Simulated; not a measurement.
# Mg2Cu4O6, r2SCAN: a self-consistent calculation at fixed positions

Program: an electronic-structure code (development build), plane waves with its own PAW datasets. The cell matches entry 2002199 of the Crystallography Open Database, at 1.008 times its volume per atom.

## Input

Lengths are in Å, energies in eV and positions fractional. Keys for the starting density, mixing and convergence are left out.

```yaml
crystal:
  lattice:
    - [4.01115551, 0.0, 0.0]
    - [0.0, 9.37607602, 0.0]
    - [0.0, 0.0, 3.19889652]
  atoms:
    - { symbol: Mg, position: [0.25, 0.25, 0.369] }
    - { symbol: Mg, position: [0.75, 0.75, 0.631] }
    - { symbol: Cu, position: [0.75, 0.086, 0.82] }
    - { symbol: Cu, position: [0.75, 0.414, 0.82] }
    - { symbol: Cu, position: [0.25, 0.914, 0.18] }
    - { symbol: Cu, position: [0.25, 0.586, 0.18] }
    - { symbol: O, position: [0.75, 0.25, 0.453] }
    - { symbol: O, position: [0.25, 0.75, 0.547] }
    - { symbol: O, position: [0.25, 0.094, 0.869] }
    - { symbol: O, position: [0.25, 0.406, 0.869] }
    - { symbol: O, position: [0.75, 0.906, 0.131] }
    - { symbol: O, position: [0.75, 0.594, 0.131] }
kpoints:
  mp_grid: { grid: [5, 2, 6], shift: [0.0, 0.5, 0.0] }
magnetization:
  spin_polarized: false
scf:
  occupations: { method: fermi_dirac }
  lower_state_search: "off"
hamiltonian:
  pseudopotentials: { kind: paw }
  xc: r2scan
basis:
  ecutwfc: 500
```

## Result

- Free energy: -33790.6682 eV per cell, -2815.8890 eV per atom (its zero depends on the PAW datasets)
- Energy extrapolated to zero smearing: -33790.5849 eV per cell
- Valence electrons: 132
- k-points at the start of the run: 12
- Spin: not polarised

Electrons near each atom are the smooth valence density's integral over a sphere (radii in Å: Mg 1.40, Cu 1.40, O 0.95). The spheres may overlap, only waves up to 11 Å⁻¹ are summed, and the values aren't ionic charges.

| Atom | Electrons |
|---|---|
| Mg 1 | 9.58 |
| Mg 2 | 9.58 |
| Cu 3 | 18.95 |
| Cu 4 | 18.95 |
| Cu 5 | 18.95 |
| Cu 6 | 18.95 |
| O 7 | 5.76 |
| O 8 | 5.76 |
| O 9 | 5.73 |
| O 10 | 5.73 |
| O 11 | 5.73 |
| O 12 | 5.73 |

Long-wave Fourier components of the smooth valence density, as its integral over the cell times exp(-iG·r), in electrons:

| h k l | d, Å | Re | Im |
|---|---|---|---|
| 0 2 0 | 4.688 | 12.2 | 0.00 |
| 1 1 0 | 3.688 | 15.7 | 0.00 |
| 1 -1 0 | 3.688 | -15.7 | 0.00 |
| 0 0 1 | 3.199 | 19.1 | 0.00 |
| 0 1 1 | 3.027 | 21.3 | 0.00 |
| 0 1 -1 | 3.027 | -21.3 | 0.00 |
| 0 2 1 | 2.642 | 32.0 | 0.00 |
| 0 2 -1 | 2.642 | 32.0 | 0.00 |
| 1 0 1 | 2.501 | -43.7 | 0.00 |
| 1 0 -1 | 2.501 | 43.7 | 0.00 |
| 1 3 0 | 2.465 | 42.6 | 0.00 |
| 1 -3 0 | 2.465 | -42.6 | 0.00 |
| 1 1 1 | 2.417 | 7.14 | 0.00 |
| 1 1 -1 | 2.417 | 7.14 | 0.00 |

This state isn't known to be the ground state.
